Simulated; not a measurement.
# LaNi9Mg2, r2SCAN: a self-consistent calculation at fixed positions

Program: an electronic-structure code (development build), plane waves with its own PAW datasets. The cell is strained, with displaced atoms. It was generated, and needn't be a real material.

## Input

Lengths are in Å, energies in eV and positions fractional. Keys for the starting density, mixing and convergence are left out.

```yaml
crystal:
  lattice:
    - [4.797736, -0.001389, 0.006103]
    - [-2.40007, 4.133632, -0.020822]
    - [0.010666, -2.788451, 7.806054]
  atoms:
    - { symbol: La, position: [0.015469, 0.007835, 0.9994] }
    - { symbol: Ni, position: [0.504318, 0.988368, 0.501014] }
    - { symbol: Ni, position: [0.675012, 0.338102, 0.98407] }
    - { symbol: Ni, position: [0.354843, 0.660775, 0.999914] }
    - { symbol: Ni, position: [0.621892, 0.681062, 0.256096] }
    - { symbol: Ni, position: [0.559801, 0.149152, 0.25019] }
    - { symbol: Ni, position: [0.058265, 0.669328, 0.271079] }
    - { symbol: Ni, position: [0.413368, 0.324668, 0.740429] }
    - { symbol: Ni, position: [0.921296, 0.354432, 0.745957] }
    - { symbol: Ni, position: [0.410485, 0.805576, 0.727198] }
    - { symbol: Mg, position: [0.155104, 0.287795, 0.443244] }
    - { symbol: Mg, position: [0.870283, 0.726689, 0.569432] }
kpoints:
  mp_grid: { grid: [5, 5, 3], shift: [0.0, 0.0, 0.5] }
magnetization:
  spin_polarized: false
scf:
  occupations: { method: fermi_dirac }
  lower_state_search: "off"
hamiltonian:
  pseudopotentials: { kind: paw }
  xc: r2scan
basis:
  ecutwfc: 500
```

## Result

- Free energy: -62726.7606 eV per cell, -5227.2301 eV per atom (its zero depends on the PAW datasets)
- Energy extrapolated to zero smearing: -62726.5456 eV per cell
- Valence electrons: 193
- k-points at the start of the run: 38
- Spin: not polarised

Electrons near each atom are the smooth valence density's integral over a sphere (radii in Å: La 1.40, Ni 1.38, Mg 1.40). The spheres may overlap, only waves up to 11 Å⁻¹ are summed, and the values aren't ionic charges.

| Atom | Electrons |
|---|---|
| La 1 | 8.50 |
| Ni 2 | 18.00 |
| Ni 3 | 18.02 |
| Ni 4 | 17.98 |
| Ni 5 | 18.08 |
| Ni 6 | 17.94 |
| Ni 7 | 18.06 |
| Ni 8 | 18.05 |
| Ni 9 | 18.06 |
| Ni 10 | 18.07 |
| Mg 11 | 9.22 |
| Mg 12 | 9.22 |

Long-wave Fourier components of the smooth valence density, as its integral over the cell times exp(-iG·r), in electrons:

| h k l | d, Å | Re | Im |
|---|---|---|---|
| 0 0 1 | 7.794 | 2.32 | 2.51 |
| 1 0 0 | 4.083 | -39.2 | 2.47 |
| 1 -1 0 | 4.082 | -35.6 | -2.75 |
| 0 1 -1 | 4.076 | -43.1 | 2.37 |
| 1 -1 1 | 3.919 | -12.9 | -3.51 |
| 1 0 -1 | 3.912 | -16.7 | 4.49 |
| 0 0 2 | 3.897 | -27.4 | 0.28 |
| 0 1 0 | 3.886 | -13.8 | 4.42 |
| 0 1 -2 | 3.388 | 6.56 | 2.27 |
| 1 0 1 | 3.380 | 8.72 | 1.79 |
| 1 -1 -1 | 3.374 | 13.0 | 2.92 |
| 1 -1 2 | 3.114 | 4.11 | 6.50 |
| 1 0 -2 | 3.107 | -0.23 | -6.80 |
| 0 1 1 | 3.084 | -1.12 | -10.3 |

This state isn't known to be the ground state.
